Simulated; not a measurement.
# Se4Ga2CdBi6, PBE: a self-consistent calculation at fixed positions

Program: an electronic-structure code (development build), plane waves with its own PAW datasets. The cell is a stack of two films. It was generated, and needn't be a real material.

## Input

Lengths are in Å, energies in eV and positions fractional. Keys for the starting density, mixing and convergence are left out.

```yaml
crystal:
  lattice:
    - [5.25451, -0.001333, -0.025761]
    - [0.197558, -6.06005, 0.082133]
    - [-0.062463, -0.171763, 12.571691]
  atoms:
    - { symbol: Se, position: [0.88468, 0.90492, 0.37734] }
    - { symbol: Se, position: [0.392659, 0.894422, 0.168042] }
    - { symbol: Se, position: [0.378024, 0.375973, 0.376266] }
    - { symbol: Se, position: [0.877927, 0.381177, 0.168635] }
    - { symbol: Ga, position: [0.63448, 0.133315, 0.270521] }
    - { symbol: Ga, position: [0.638039, 0.639335, 0.055153] }
    - { symbol: Cd, position: [0.128483, 0.139369, 0.056861] }
    - { symbol: Bi, position: [0.542303, 0.199455, 0.544312] }
    - { symbol: Bi, position: [0.045841, 0.700535, 0.711396] }
    - { symbol: Bi, position: [0.542437, 0.19731, 0.886859] }
    - { symbol: Bi, position: [0.607676, 0.73176, 0.540007] }
    - { symbol: Bi, position: [0.108692, 0.229231, 0.714633] }
    - { symbol: Bi, position: [0.610759, 0.728984, 0.889161] }
kpoints:
  mp_grid: { grid: [4, 3, 2], shift: [0.0, 0.5, 0.0] }
magnetization:
  spin_polarized: false
scf:
  occupations: { method: fermi_dirac }
  lower_state_search: "off"
hamiltonian:
  pseudopotentials: { kind: paw }
  xc: pbe
basis:
  ecutwfc: 420
```

## Result

- Free energy: -112073.5934 eV per cell, -8621.0456 eV per atom (its zero depends on the PAW datasets)
- Energy extrapolated to zero smearing: -112073.5454 eV per cell
- Valence electrons: 200
- k-points at the start of the run: 14
- Spin: not polarised

Electrons near each atom are the smooth valence density's integral over a sphere (radii in Å: Se 1.40, Ga 1.40, Cd 1.40, Bi 1.40). The spheres may overlap, only waves up to 11 Å⁻¹ are summed, and the values aren't ionic charges.

| Atom | Electrons |
|---|---|
| Se 1 | 15.04 |
| Se 2 | 15.19 |
| Se 3 | 15.09 |
| Se 4 | 15.16 |
| Ga 5 | 12.36 |
| Ga 6 | 12.48 |
| Cd 7 | 18.85 |
| Bi 8 | 12.91 |
| Bi 9 | 12.83 |
| Bi 10 | 12.83 |
| Bi 11 | 12.83 |
| Bi 12 | 12.83 |
| Bi 13 | 13.19 |

Long-wave Fourier components of the smooth valence density, as its integral over the cell times exp(-iG·r), in electrons:

| h k l | d, Å | Re | Im |
|---|---|---|---|
| 0 0 1 | 12.568 | 9.04 | -18.6 |
| 0 0 2 | 6.284 | 0.15 | -11.0 |
| 0 1 0 | 6.058 | 16.9 | -15.7 |
| 0 1 1 | 5.517 | -9.93 | -13.0 |
| 0 1 -1 | 5.400 | 13.5 | 8.04 |
| 1 0 0 | 5.251 | -23.8 | 15.4 |
| 1 0 -1 | 4.864 | -4.35 | -10.6 |
| 1 0 1 | 4.827 | 11.9 | 3.80 |
| 0 1 2 | 4.422 | -0.98 | 8.59 |
| 0 1 -2 | 4.303 | -0.35 | 4.57 |
| 0 0 3 | 4.189 | -2.98 | -14.6 |
| 1 0 -2 | 4.051 | -11.8 | 27.3 |
| 1 1 0 | 4.035 | -20.3 | -11.1 |
| 1 0 2 | 4.008 | -35.6 | -12.4 |

This state isn't known to be the ground state.
